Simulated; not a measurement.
# Pt4In2Sr4, PBEsol: a self-consistent calculation at fixed positions

Program: an electronic-structure code (development build), plane waves with its own PAW datasets. The cell is strained, with displaced atoms. It was generated, and needn't be a real material.

## Input

Lengths are in Å, energies in eV and positions fractional. Keys for the starting density, mixing and convergence are left out.

```yaml
crystal:
  lattice:
    - [5.319177, 3.147958, 0.047419]
    - [5.183416, -2.915238, 0.013513]
    - [1.887006, -0.002886, -8.067673]
  atoms:
    - { symbol: Pt, position: [0.242055, 0.973933, 0.984952] }
    - { symbol: Pt, position: [0.001734, 0.721643, 0.494308] }
    - { symbol: Pt, position: [0.751667, 0.996392, 0.016406] }
    - { symbol: Pt, position: [0.039179, 0.263614, 0.516562] }
    - { symbol: In, position: [0.139762, 0.894558, 0.729497] }
    - { symbol: In, position: [0.938312, 0.063398, 0.250467] }
    - { symbol: Sr, position: [0.5114, 0.173522, 0.639874] }
    - { symbol: Sr, position: [0.814598, 0.503998, 0.858947] }
    - { symbol: Sr, position: [0.497303, 0.831163, 0.376087] }
    - { symbol: Sr, position: [0.243301, 0.446107, 0.121264] }
kpoints:
  mp_grid: { grid: [4, 4, 3], shift: [0.0, 0.5, 0.5] }
magnetization:
  spin_polarized: false
scf:
  occupations: { method: fermi_dirac, width: 0.1334 }
  lower_state_search: "off"
hamiltonian:
  pseudopotentials: { kind: paw }
  xc: pbesol
basis:
  ecutwfc: 420
```

## Result

- Free energy: -74560.9612 eV per cell, -7456.0961 eV per atom (its zero depends on the PAW datasets)
- Energy extrapolated to zero smearing: -74560.8309 eV per cell
- Valence electrons: 138
- k-points at the start of the run: 24
- Spin: not polarised

Electrons near each atom are the smooth valence density's integral over a sphere (radii in Å: Pt 1.40, In 1.40, Sr 1.40). The spheres may overlap, only waves up to 11 Å⁻¹ are summed, and the values aren't ionic charges.

| Atom | Electrons |
|---|---|
| Pt 1 | 17.04 |
| Pt 2 | 17.05 |
| Pt 3 | 16.92 |
| Pt 4 | 17.10 |
| In 5 | 11.83 |
| In 6 | 11.76 |
| Sr 7 | 8.08 |
| Sr 8 | 8.08 |
| Sr 9 | 8.10 |
| Sr 10 | 8.07 |

Long-wave Fourier components of the smooth valence density, as its integral over the cell times exp(-iG·r), in electrons:

| h k l | d, Å | Re | Im |
|---|---|---|---|
| 0 0 1 | 8.078 | -1.56 | 2.23 |
| 1 0 0 | 5.321 | 36.2 | -8.24 |
| 1 1 0 | 5.116 | 4.25 | -1.00 |
| 0 1 0 | 5.111 | 36.9 | 2.69 |
| 1 1 1 | 4.835 | 16.3 | 0.21 |
| 1 0 1 | 4.678 | -12.8 | 3.00 |
| 0 1 1 | 4.575 | 16.9 | -2.24 |
| 1 0 -1 | 4.242 | -21.7 | 3.89 |
| 0 1 -1 | 4.102 | 18.6 | 2.32 |
| 0 0 2 | 4.039 | 32.9 | -4.44 |
| 1 1 -1 | 3.944 | 1.95 | 1.39 |
| 1 1 2 | 3.581 | 1.37 | 1.58 |
| 1 0 2 | 3.395 | 4.66 | -2.35 |
| 0 1 2 | 3.372 | -6.63 | -0.48 |

This state isn't known to be the ground state.
